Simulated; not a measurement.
# Rh6YbAs4, PBE: a self-consistent calculation at fixed positions

Program: an electronic-structure code (development build), plane waves with its own PAW datasets. The cell is a crystal's, with a point defect. It was generated, and needn't be a real material.

## Input

Lengths are in Å, energies in eV and positions fractional. Keys for the starting density, mixing and convergence are left out.

```yaml
crystal:
  lattice:
    - [7.413084, -0.020819, -0.048516]
    - [-3.724572, 6.315111, 0.003996]
    - [-0.025275, -0.012189, 3.834671]
  atoms:
    - { symbol: Rh, position: [0.201521, 0.780152, 0.484738] }
    - { symbol: Yb, position: [0.56435, 0.773771, 0.551729] }
    - { symbol: Rh, position: [0.185986, 0.406698, 0.40791] }
    - { symbol: As, position: [0.783634, 0.18148, 0.507473] }
    - { symbol: As, position: [0.353967, 0.171414, 0.512437] }
    - { symbol: As, position: [0.811701, 0.624204, 0.551756] }
    - { symbol: As, position: [0.305816, 0.693814, 0.053537] }
    - { symbol: Rh, position: [0.0604, 0.04401, 0.993591] }
    - { symbol: Rh, position: [0.519329, 0.420699, 0.010261] }
    - { symbol: Rh, position: [0.892628, 0.42447, 0.047222] }
    - { symbol: Rh, position: [0.516427, 0.077716, 0.959841] }
kpoints:
  mp_grid: { grid: [3, 3, 5], shift: [0.0, 0.5, 0.5] }
magnetization:
  spin_polarized: false
scf:
  occupations: { method: fermi_dirac }
  lower_state_search: "off"
hamiltonian:
  pseudopotentials: { kind: paw }
  xc: pbe
basis:
  ecutwfc: 420
```

## Result

- Free energy: -71637.0224 eV per cell, -6512.4566 eV per atom (its zero depends on the PAW datasets)
- Energy extrapolated to zero smearing: -71636.8764 eV per cell
- Valence electrons: 186
- k-points at the start of the run: 23
- Spin: not polarised

Electrons near each atom are the smooth valence density's integral over a sphere (radii in Å: Rh 1.40, Yb 1.40, As 1.40). The spheres may overlap, only waves up to 11 Å⁻¹ are summed, and the values aren't ionic charges.

| Atom | Electrons |
|---|---|
| Rh 1 | 16.84 |
| Yb 2 | 22.56 |
| Rh 3 | 16.47 |
| As 4 | 14.41 |
| As 5 | 14.46 |
| As 6 | 14.16 |
| As 7 | 15.27 |
| Rh 8 | 15.93 |
| Rh 9 | 16.40 |
| Rh 10 | 16.45 |
| Rh 11 | 16.64 |

Long-wave Fourier components of the smooth valence density, as its integral over the cell times exp(-iG·r), in electrons:

| h k l | d, Å | Re | Im |
|---|---|---|---|
| 1 -1 0 | 6.406 | -17.0 | 1.68 |
| 1 0 0 | 6.374 | -18.5 | -10.4 |
| 0 1 0 | 6.304 | -7.62 | 0.47 |
| 0 0 1 | 3.834 | -14.1 | -1.74 |
| 2 -1 0 | 3.706 | -0.41 | -5.86 |
| 1 -2 0 | 3.665 | 13.2 | 2.94 |
| 1 1 0 | 3.647 | -0.82 | -14.9 |
| 1 0 -1 | 3.307 | 15.0 | 8.02 |
| 1 -1 -1 | 3.302 | -9.65 | -20.9 |
| 0 1 -1 | 3.285 | 4.87 | -31.8 |
| 1 -1 1 | 3.278 | 2.74 | -9.49 |
| 0 1 1 | 3.267 | -7.45 | -7.89 |
| 1 0 1 | 3.265 | -11.5 | -12.4 |
| 2 -2 0 | 3.203 | 4.34 | -14.6 |

This state isn't known to be the ground state.
